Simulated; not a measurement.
# AlS8Mo4, PBE: a self-consistent calculation at fixed positions

Program: an electronic-structure code (development build), plane waves with its own PAW datasets. The cell matches entry 8104190 of the Crystallography Open Database, at 1.009 times its volume per atom.

## Input

Lengths are in Å, energies in eV and positions fractional. Keys for the starting density, mixing and convergence are left out.

```yaml
crystal:
  lattice:
    - [0.0, 4.874491, 4.874491]
    - [4.874491, 0.0, 4.874491]
    - [4.874491, 4.874491, 0.0]
  atoms:
    - { symbol: Al, position: [0.0, 0.0, 0.0] }
    - { symbol: S, position: [0.6345, 0.6345, 0.6345] }
    - { symbol: S, position: [0.0965, 0.6345, 0.6345] }
    - { symbol: S, position: [0.6345, 0.6345, 0.0965] }
    - { symbol: S, position: [0.6345, 0.0965, 0.6345] }
    - { symbol: S, position: [0.1337, 0.1337, 0.1337] }
    - { symbol: S, position: [0.5989, 0.1337, 0.1337] }
    - { symbol: S, position: [0.1337, 0.1337, 0.5989] }
    - { symbol: S, position: [0.1337, 0.5989, 0.1337] }
    - { symbol: Mo, position: [0.3972, 0.3972, 0.3972] }
    - { symbol: Mo, position: [0.8084, 0.3972, 0.3972] }
    - { symbol: Mo, position: [0.3972, 0.3972, 0.8084] }
    - { symbol: Mo, position: [0.3972, 0.8084, 0.3972] }
kpoints:
  mp_grid: { grid: [3, 3, 3], shift: [0.0, 0.0, 0.0] }
magnetization:
  spin_polarized: false
scf:
  occupations: { method: fermi_dirac }
  lower_state_search: "off"
hamiltonian:
  pseudopotentials: { kind: paw }
  xc: pbe
basis:
  ecutwfc: 420
```

## Result

- Free energy: -27589.2759 eV per cell, -2122.2520 eV per atom (its zero depends on the PAW datasets)
- Energy extrapolated to zero smearing: -27589.1617 eV per cell
- Valence electrons: 107
- k-points at the start of the run: 4
- Spin: not polarised

Electrons near each atom are the smooth valence density's integral over a sphere (radii in Å: Al 1.40, S 1.32, Mo 1.40). The spheres may overlap, only waves up to 11 Å⁻¹ are summed, and the values aren't ionic charges.

| Atom | Electrons |
|---|---|
| Al 1 | 2.51 |
| S 2 | 5.56 |
| S 3 | 5.56 |
| S 4 | 5.56 |
| S 5 | 5.56 |
| S 6 | 5.47 |
| S 7 | 5.47 |
| S 8 | 5.47 |
| S 9 | 5.47 |
| Mo 10 | 12.89 |
| Mo 11 | 12.89 |
| Mo 12 | 12.89 |
| Mo 13 | 12.89 |

Long-wave Fourier components of the smooth valence density, as its integral over the cell times exp(-iG·r), in electrons:

| h k l | d, Å | Re | Im |
|---|---|---|---|
| 0 0 1 | 5.629 | -21.7 | -9.94 |
| 0 1 0 | 5.629 | -21.7 | -9.94 |
| 1 0 0 | 5.629 | -21.7 | -9.94 |
| 1 1 1 | 5.629 | -21.7 | 9.94 |
| 0 1 1 | 4.875 | 9.66 | 0.00 |
| 1 0 1 | 4.875 | 9.66 | 0.00 |
| 1 1 0 | 4.875 | 9.66 | 0.00 |
| 0 1 -1 | 3.447 | 3.75 | 0.00 |
| 1 0 -1 | 3.447 | 3.75 | 0.00 |
| 1 1 2 | 3.447 | 3.75 | 0.00 |
| 1 -1 0 | 3.447 | 3.75 | 0.00 |
| 1 2 1 | 3.447 | 3.75 | 0.00 |
| 2 1 1 | 3.447 | 3.75 | 0.00 |
| 0 1 2 | 2.939 | 7.21 | -10.3 |

This state isn't known to be the ground state.
